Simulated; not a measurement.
# Pt4V2, PBE: a self-consistent calculation at fixed positions

Program: an electronic-structure code (development build), plane waves with its own PAW datasets. The cell is a known structure type with other elements put in, at an estimated volume. It was generated, and needn't be a real material.

## Input

Lengths are in Å, energies in eV and positions fractional. Keys for the starting density, mixing and convergence are left out.

```yaml
crystal:
  lattice:
    - [0.0, 3.486598, 3.486598]
    - [3.486598, 0.0, 3.486598]
    - [3.486598, 3.486598, 0.0]
  atoms:
    - { symbol: Pt, position: [0.625, 0.625, 0.625] }
    - { symbol: Pt, position: [0.125, 0.625, 0.625] }
    - { symbol: Pt, position: [0.625, 0.625, 0.125] }
    - { symbol: Pt, position: [0.625, 0.125, 0.625] }
    - { symbol: V, position: [0.0, 0.0, 0.0], spin: 2, spin_axis: [0.38293, -0.80858, -0.44673] }
    - { symbol: V, position: [0.25, 0.25, 0.25], spin: 2, spin_axis: [-0.72808, 0.63619, 0.25526] }
kpoints:
  mp_grid: { grid: [5, 5, 5], shift: [0.0, 0.0, 0.0] }
magnetization:
  noncollinear: true
  spin_orbit: false
scf:
  occupations: { method: fermi_dirac }
hamiltonian:
  pseudopotentials: { kind: paw }
  xc: pbe
basis:
  ecutwfc: 420
```

## Result

- Free energy: -55915.2893 eV per cell, -9319.2149 eV per atom (its zero depends on the PAW datasets)
- Energy extrapolated to zero smearing: -55915.1975 eV per cell
- Valence electrons: 98
- k-points at the start of the run: 125 (the crystal's symmetry wasn't imposed)
- Spin: spinor wavefunctions
- Total spin moment of the cell: about (1.1, -1.5, -0.7) μB

Electrons near each atom are the smooth valence density's integral over a sphere (radii in Å: Pt 1.40, V 1.40). The spheres may overlap, only waves up to 11 Å⁻¹ are summed, and the values aren't ionic charges. The spin moments are the program's own, under a smooth weight round each atom that overlaps its neighbours', so an atom can show some of a neighbour's spin and they needn't add up to the total.

| Atom | Electrons | Spin moment (x, y, z), μB |
|---|---|---|
| Pt 1 | 17.76 | 0.01, -0.01, 0.00 |
| Pt 2 | 17.76 | 0.01, -0.01, 0.00 |
| Pt 3 | 17.76 | 0.01, -0.01, 0.00 |
| Pt 4 | 17.76 | 0.01, -0.01, 0.00 |
| V 5 | 12.03 | 0.46, -0.61, -0.30 |
| V 6 | 12.03 | 0.46, -0.61, -0.30 |

Long-wave Fourier components of the smooth valence density, as its integral over the cell times exp(-iG·r), in electrons:

| h k l | d, Å | Re | Im |
|---|---|---|---|
| 0 1 0 | 4.026 | -9.04 | 9.04 |
| 1 0 0 | 4.026 | -9.04 | 9.04 |
| 1 1 1 | 4.026 | -9.04 | -9.04 |
| 0 0 1 | 4.026 | -9.04 | 9.04 |
| 1 1 2 | 2.465 | 14.0 | 0.00 |
| 1 -1 0 | 2.465 | 14.0 | 0.00 |
| 0 1 -1 | 2.465 | 14.0 | 0.00 |
| 1 0 -1 | 2.465 | 14.0 | 0.00 |
| 1 2 1 | 2.465 | 14.0 | 0.00 |
| 2 1 1 | 2.465 | 14.0 | 0.00 |
| 0 1 2 | 2.103 | 15.8 | 15.8 |
| 0 2 1 | 2.103 | 15.8 | 15.8 |
| 1 0 2 | 2.103 | 15.8 | 15.8 |
| 1 2 0 | 2.103 | 15.8 | 15.8 |

This state isn't known to be the ground state.
